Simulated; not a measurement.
# PdTe2, r2SCAN0: a self-consistent calculation at fixed positions

Program: an electronic-structure code (development build), plane waves with its own PAW datasets. The cell is strained, with displaced atoms. It was generated, and needn't be a real material.

## Input

Lengths are in Å, energies in eV and positions fractional. Keys for the starting density, mixing and convergence are left out.

```yaml
crystal:
  lattice:
    - [2.093878, 3.512957, 0.010081]
    - [-1.991393, 3.453787, 0.009964]
    - [0.000149, 0.014705, 5.138349]
  atoms:
    - { symbol: Pd, position: [0.952522, 0.960857, 0.030241], spin: 1.0 }
    - { symbol: Te, position: [0.31863, 0.290605, 0.235073] }
    - { symbol: Te, position: [0.663471, 0.74075, 0.788846] }
kpoints:
  mp_grid: { grid: [3, 3, 2], shift: [0, 0, 0] }
magnetization:
  spin_polarized: true
scf:
  occupations: { method: fermi_dirac, width: 0.1134 }
hamiltonian:
  pseudopotentials: { kind: paw }
  xc: r2scan0
basis:
  ecutwfc: 500
```

## Result

The hybrid ran on the mesh above. Its free energy and density were then corrected to a 5×5×4 mesh, by adding the change that an r2SCAN run showed between the two meshes.

- Free energy: -20973.3008 eV per cell, -6991.1003 eV per atom (its zero depends on the PAW datasets)
- Valence electrons: 50
- k-points at the start of the run: 10
- Spin: collinear
- Total spin moment of the cell: about 0.1 μB

Electrons near each atom are the smooth valence density's integral over a sphere (radii in Å: Pd 1.40, Te 1.40). The spheres may overlap, only waves up to 11 Å⁻¹ are summed, and the values aren't ionic charges. The spin moments are the program's own, from other spheres that don't overlap.

| Atom | Electrons | Spin moment, μB |
|---|---|---|
| Pd 1 | 17.97 | 0.02 |
| Te 2 | 14.21 | 0.01 |
| Te 3 | 14.38 | 0.02 |

Long-wave Fourier components of the smooth valence density, as the integral over the cell of the density times exp(-iG·r), in electrons:

| h k l | d, Å | Re | Im |
|---|---|---|---|
| 0 0 1 | 5.138 | 19.4 | -3.20 |
| 1 0 0 | 3.569 | 2.55 | 3.31 |
| 1 1 0 | 3.482 | -5.67 | 7.43 |
| 0 1 0 | 3.479 | 9.30 | 3.46 |
| 1 0 1 | 2.935 | -6.03 | 1.60 |
| 1 0 -1 | 2.927 | 24.5 | 7.32 |
| 1 1 1 | 2.890 | 18.8 | 3.00 |
| 0 1 1 | 2.885 | -6.55 | 3.80 |
| 0 1 -1 | 2.877 | 27.2 | 4.41 |
| 1 1 -1 | 2.875 | -4.75 | 7.15 |
| 0 0 2 | 2.569 | -5.62 | -1.47 |
| 1 0 2 | 2.088 | 9.74 | -0.76 |
| 1 0 -2 | 2.082 | 15.2 | 6.86 |
| 1 1 2 | 2.073 | 19.4 | -0.90 |

This state isn't known to be the ground state. The atoms' spin moments are those before the correction to the finer mesh.
